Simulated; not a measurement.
# Gd3Nb7P4, r2SCAN: a self-consistent calculation at fixed positions

Program: an electronic-structure code (development build), plane waves with its own PAW datasets. The cell is disordered. It was generated, and needn't be a real material.

## Input

Lengths are in Å, energies in eV and positions fractional. Keys for the starting density, mixing and convergence are left out.

```yaml
crystal:
  lattice:
    - [5.656228, -0.839425, -0.530304]
    - [0.449159, 6.856842, 0.123423]
    - [-0.64476, -1.757829, 6.527611]
  atoms:
    - { symbol: Gd, position: [0.664801, 0.051423, 0.375401] }
    - { symbol: Gd, position: [0.470045, 0.943667, 0.865202] }
    - { symbol: Gd, position: [0.07475, 0.427961, 0.067882] }
    - { symbol: Nb, position: [0.942793, 0.029866, 0.788886] }
    - { symbol: Nb, position: [0.751545, 0.648067, 0.274085] }
    - { symbol: Nb, position: [0.556141, 0.375608, 0.91338] }
    - { symbol: Nb, position: [0.282166, 0.749876, 0.431718] }
    - { symbol: Nb, position: [0.251889, 0.150896, 0.566785] }
    - { symbol: Nb, position: [0.198936, 0.553567, 0.722272] }
    - { symbol: Nb, position: [0.536801, 0.450468, 0.499503] }
    - { symbol: P, position: [0.929139, 0.392633, 0.409839] }
    - { symbol: P, position: [0.823238, 0.68166, 0.758864] }
    - { symbol: P, position: [0.397963, 0.227535, 0.163513] }
    - { symbol: P, position: [0.849814, 0.332997, 0.694716] }
kpoints:
  mp_grid: { grid: [3, 3, 3], shift: [0.0, 0.5, 0.5] }
magnetization:
  spin_polarized: false
scf:
  occupations: { method: fermi_dirac }
  lower_state_search: standard
hamiltonian:
  pseudopotentials: { kind: paw }
  xc: r2scan
basis:
  ecutwfc: 500
```

## Result

- Free energy: -62990.4519 eV per cell, -4499.3180 eV per atom (its zero depends on the PAW datasets)
- Energy extrapolated to zero smearing: -62990.1796 eV per cell
- Valence electrons: 165
- k-points at the start of the run: 14
- Spin: not polarised

Electrons near each atom are the smooth valence density's integral over a sphere (radii in Å: Gd 1.40, Nb 1.40, P 1.39). The spheres may overlap, only waves up to 11 Å⁻¹ are summed, and the values aren't ionic charges.

| Atom | Electrons |
|---|---|
| Gd 1 | 16.38 |
| Gd 2 | 16.25 |
| Gd 3 | 16.41 |
| Nb 4 | 11.59 |
| Nb 5 | 11.58 |
| Nb 6 | 11.76 |
| Nb 7 | 11.52 |
| Nb 8 | 11.63 |
| Nb 9 | 12.05 |
| Nb 10 | 12.19 |
| P 11 | 5.41 |
| P 12 | 5.08 |
| P 13 | 5.17 |
| P 14 | 5.88 |

Long-wave Fourier components of the smooth valence density, as its integral over the cell times exp(-iG·r), in electrons:

| h k l | d, Å | Re | Im |
|---|---|---|---|
| 0 1 0 | 6.608 | -9.16 | -11.6 |
| 0 0 1 | 6.483 | -11.8 | 12.8 |
| 1 0 0 | 5.639 | -14.1 | -1.58 |
| 0 1 -1 | 5.390 | -10.3 | -14.1 |
| 1 0 -1 | 4.668 | -7.00 | -1.23 |
| 1 -1 0 | 4.579 | -14.8 | 7.36 |
| 0 1 1 | 4.118 | -2.80 | 3.52 |
| 1 1 0 | 4.049 | -11.7 | 5.96 |
| 1 1 -1 | 3.978 | -18.7 | -13.5 |
| 1 0 1 | 3.935 | 21.8 | 0.76 |
| 1 -1 1 | 3.819 | -6.66 | 7.61 |
| 1 -1 -1 | 3.666 | -4.84 | 0.77 |
| 0 2 -1 | 3.318 | 15.5 | 11.8 |
| 0 2 0 | 3.304 | 27.7 | 1.39 |

This state isn't known to be the ground state.
